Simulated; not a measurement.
# Se6Al2Co, a composed functional: a self-consistent calculation at fixed positions

Program: an electronic-structure code (development build), plane waves with its own PAW datasets. The cell is a known structure type with other elements put in, at an estimated volume. It was generated, and needn't be a real material.

## Input

Lengths are in Å, energies in eV and positions fractional. Keys for the starting density, mixing and convergence are left out.

```yaml
crystal:
  lattice:
    - [8.79126, 0.0, 0.0]
    - [-4.39563, 7.613457, 0.0]
    - [0.0, 0.0, 3.729629]
  atoms:
    - { symbol: Se, position: [0.2531, 0.0, 0.5] }
    - { symbol: Se, position: [0.7469, 0.7469, 0.5] }
    - { symbol: Se, position: [0.0, 0.2531, 0.5] }
    - { symbol: Al, position: [0.3333, 0.6667, 0.5] }
    - { symbol: Al, position: [0.6667, 0.3333, 0.5] }
    - { symbol: Co, position: [0.0, 0.0, 0.0] }
    - { symbol: Se, position: [0.6035, 0.0, 0.0] }
    - { symbol: Se, position: [0.3965, 0.3965, 0.0] }
    - { symbol: Se, position: [0.0, 0.6035, 0.0] }
kpoints:
  mp_grid: { grid: [1, 1, 3], shift: [0, 0, 0] }
magnetization:
  spin_polarized: false
scf:
  occupations: { method: fermi_dirac, width: 0.0346 }
hamiltonian:
  pseudopotentials: { kind: paw }
  xc:
    exchange: pbe
    correlation: pbe
    exx: { coeff: 0.41, omega: 0.316 }
basis:
  ecutwfc: 420
```

## Result

The hybrid ran on the mesh above. Its free energy and density were then corrected to a 3×3×5 mesh, by adding the change that a PBE run showed between the two meshes.

- Free energy: -39018.1525 eV per cell, -4335.3503 eV per atom (its zero depends on the PAW datasets)
- Valence electrons: 119
- k-points at the start of the run: 2
- Spin: not polarised

Electrons near each atom are the smooth valence density's integral over a sphere (radii in Å: Se 1.40, Al 1.40, Co 1.39). The spheres may overlap, only waves up to 11 Å⁻¹ are summed, and the values aren't ionic charges.

| Atom | Electrons |
|---|---|
| Se 1 | 14.56 |
| Se 2 | 14.56 |
| Se 3 | 14.56 |
| Al 4 | 1.33 |
| Al 5 | 1.33 |
| Co 6 | 15.75 |
| Se 7 | 14.57 |
| Se 8 | 14.57 |
| Se 9 | 14.57 |

Long-wave Fourier components of the smooth valence density, as its integral over the cell times exp(-iG·r), in electrons:

| h k l | d, Å | Re | Im |
|---|---|---|---|
| 0 1 0 | 7.614 | 19.3 | 0.00 |
| 1 0 0 | 7.614 | 19.3 | 0.00 |
| 1 -1 0 | 7.614 | 19.3 | 0.00 |
| 1 1 0 | 4.396 | -14.3 | 1.81 |
| 1 -2 0 | 4.396 | -14.3 | 1.81 |
| 2 -1 0 | 4.396 | -14.3 | -1.81 |
| 0 2 0 | 3.807 | 19.6 | 0.00 |
| 2 0 0 | 3.807 | 19.6 | 0.00 |
| 2 -2 0 | 3.807 | 19.6 | 0.00 |
| 0 0 1 | 3.730 | 12.1 | 0.00 |
| 0 1 1 | 3.349 | -4.24 | 0.00 |
| 0 1 -1 | 3.349 | -4.24 | 0.00 |
| 1 0 1 | 3.349 | -4.24 | 0.00 |
| 1 0 -1 | 3.349 | -4.24 | 0.00 |

This state isn't known to be the ground state.
